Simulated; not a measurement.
# Ho2Tl6, PBE: a self-consistent calculation at fixed positions

Program: an electronic-structure code (development build), plane waves with its own PAW datasets. The cell is a known structure type with other elements put in, at an estimated volume. It was generated, and needn't be a real material.

## Input

Lengths are in Å, energies in eV and positions fractional. Keys for the starting density, mixing and convergence are left out.

```yaml
crystal:
  lattice:
    - [4.65164305, 4.65164305, 0.0]
    - [4.65164305, -4.65164305, 0.0]
    - [0.0, 0.0, 4.65164305]
  atoms:
    - { symbol: Ho, position: [0.0, 0.0, 0.0], spin: 4.0 }
    - { symbol: Ho, position: [0.5, 0.5, 0.0], spin: -4.0 }
    - { symbol: Tl, position: [0.25, 0.75, 0.5], spin: 0.0 }
    - { symbol: Tl, position: [0.75, 0.25, 0.5], spin: 0.0 }
    - { symbol: Tl, position: [0.25, 0.25, 0.5], spin: 0.0 }
    - { symbol: Tl, position: [0.75, 0.75, 0.5], spin: 0.0 }
    - { symbol: Tl, position: [0.0, 0.5, 0.0], spin: 0.0 }
    - { symbol: Tl, position: [0.5, 0.0, 0.0], spin: 0.0 }
kpoints:
  mp_grid: { grid: [3, 3, 4], shift: [0.5, 0.5, 0.5] }
magnetization:
  spin_polarized: true
scf:
  occupations: { method: gaussian, width: 0.0388 }
hamiltonian:
  pseudopotentials: { kind: paw }
  xc: pbe
basis:
  ecutwfc: 420
```

## Result

- Free energy: -91305.1319 eV per cell, -11413.1415 eV per atom (its zero depends on the PAW datasets)
- Energy extrapolated to zero smearing: -91305.1267 eV per cell
- Valence electrons: 120
- k-points at the start of the run: 18 (the crystal's symmetry wasn't imposed)
- Spin: collinear
- Total spin moment of the cell: about 0.0 μB

Electrons near each atom are the smooth valence density's integral over a sphere (radii in Å: Ho 1.40, Tl 1.40). The spheres may overlap, only waves up to 11 Å⁻¹ are summed, and the values aren't ionic charges. The spin moments are the program's own, from other spheres that don't overlap.

| Atom | Electrons | Spin moment, μB |
|---|---|---|
| Ho 1 | 18.90 | 3.54 |
| Ho 2 | 18.90 | -3.54 |
| Tl 3 | 11.36 | 0.00 |
| Tl 4 | 11.36 | 0.00 |
| Tl 5 | 11.36 | 0.00 |
| Tl 6 | 11.36 | 0.00 |
| Tl 7 | 11.36 | 0.00 |
| Tl 8 | 11.36 | 0.00 |

Long-wave Fourier components of the smooth valence density, as its integral over the cell times exp(-iG·r), in electrons:

| h k l | d, Å | Re | Im |
|---|---|---|---|
| 0 0 1 | 4.652 | 14.5 | 0.00 |
| 1 1 0 | 4.652 | 14.5 | 0.00 |
| 1 -1 0 | 4.652 | 14.5 | 0.00 |
| 0 2 0 | 3.289 | 13.4 | 0.00 |
| 1 1 1 | 3.289 | 13.3 | 0.00 |
| 1 1 -1 | 3.289 | 13.3 | 0.00 |
| 1 -1 1 | 3.289 | 13.3 | 0.00 |
| 1 -1 -1 | 3.289 | 13.3 | 0.00 |
| 2 0 0 | 3.289 | 13.4 | 0.00 |
| 0 2 1 | 2.686 | 61.1 | 0.00 |
| 0 2 -1 | 2.686 | 61.1 | 0.00 |
| 2 0 1 | 2.686 | 61.1 | 0.00 |
| 2 0 -1 | 2.686 | 61.1 | 0.00 |
| 0 0 2 | 2.326 | 51.6 | 0.00 |

This state isn't known to be the ground state. An open f shell has many self-consistent states, and a run often ends in a higher one.
